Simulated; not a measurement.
# Ca4H4Br4, PBE: a self-consistent calculation at fixed positions

Program: an electronic-structure code (development build), plane waves with its own PAW datasets. The cell is a slab in vacuum. It was generated, and needn't be a real material.

## Input

Lengths are in Å, energies in eV and positions fractional. Keys for the starting density, mixing and convergence are left out.

```yaml
crystal:
  lattice:
    - [7.842124, 0.0, 0.0]
    - [0.000749, 3.843903, 0.0]
    - [0.0, 0.0, 22.84298002]
  atoms:
    - { symbol: Ca, position: [0.132073, 0.008126, 0.37578766] }
    - { symbol: Ca, position: [0.134859, 0.011253, 0.54111449] }
    - { symbol: Ca, position: [0.849656, 0.513524, 0.45727189] }
    - { symbol: Ca, position: [0.845924, 0.51674, 0.62575469] }
    - { symbol: H, position: [0.998679, 0.027022, 0.46062806] }
    - { symbol: H, position: [0.996356, 0.003646, 0.62789444] }
    - { symbol: H, position: [0.992984, 0.488235, 0.37543611] }
    - { symbol: H, position: [0.997612, 0.503647, 0.54230048] }
    - { symbol: Br, position: [0.668202, 0.008387, 0.37210557] }
    - { symbol: Br, position: [0.671062, 0.023885, 0.53941118] }
    - { symbol: Br, position: [0.329414, 0.492415, 0.45709732] }
    - { symbol: Br, position: [0.326347, 0.512592, 0.6246688] }
kpoints:
  mp_grid: { grid: [3, 5, 1], shift: [0.5, 0.5, 0.0] }
magnetization:
  spin_polarized: false
scf:
  occupations: { method: fermi_dirac }
  lower_state_search: "off"
hamiltonian:
  pseudopotentials: { kind: paw }
  xc: pbe
efield:
  axis: 3
  dipole_correction: true
  amplitude: 0.133
basis:
  ecutwfc: 420
```

## Result

- Free energy: -18476.5992 eV per cell, -1539.7166 eV per atom (its zero depends on the PAW datasets)
- Energy extrapolated to zero smearing: -18476.5992 eV per cell
- Valence electrons: 72
- k-points at the start of the run: 8
- Spin: not polarised

Electrons near each atom are the smooth valence density's integral over a sphere (radii in Å: Ca 1.40, H 0.66, Br 1.40). The spheres may overlap, only waves up to 11 Å⁻¹ are summed, and the values aren't ionic charges.

| Atom | Electrons |
|---|---|
| Ca 1 | 8.40 |
| Ca 2 | 8.47 |
| Ca 3 | 8.46 |
| Ca 4 | 8.36 |
| H 5 | 0.70 |
| H 6 | 0.65 |
| H 7 | 0.67 |
| H 8 | 0.70 |
| Br 9 | 6.06 |
| Br 10 | 6.10 |
| Br 11 | 6.08 |
| Br 12 | 6.05 |

Long-wave Fourier components of the smooth valence density, as the integral over the cell of the density times exp(-iG·r), in electrons:

| h k l | d, Å | Re | Im |
|---|---|---|---|
| 0 0 1 | 22.843 | -59.4 | -0.27 |
| 0 0 2 | 11.421 | 29.5 | 0.40 |
| 1 0 0 | 7.842 | 14.0 | 1.26 |
| 0 0 3 | 7.614 | 0.17 | -0.38 |
| 1 0 1 | 7.417 | -12.3 | -1.12 |
| 1 0 -1 | 7.417 | -11.3 | -0.71 |
| 1 0 2 | 6.465 | 7.03 | 0.52 |
| 1 0 -2 | 6.465 | 5.42 | -0.17 |
| 0 0 4 | 5.711 | -14.8 | 0.29 |
| 1 0 3 | 5.463 | -0.47 | 0.05 |
| 1 0 -3 | 5.463 | -0.03 | 0.62 |
| 1 0 4 | 4.616 | -5.08 | -0.30 |
| 1 0 -4 | 4.616 | -1.42 | -0.17 |
| 0 0 5 | 4.569 | 11.8 | -0.18 |

This state isn't known to be the ground state.
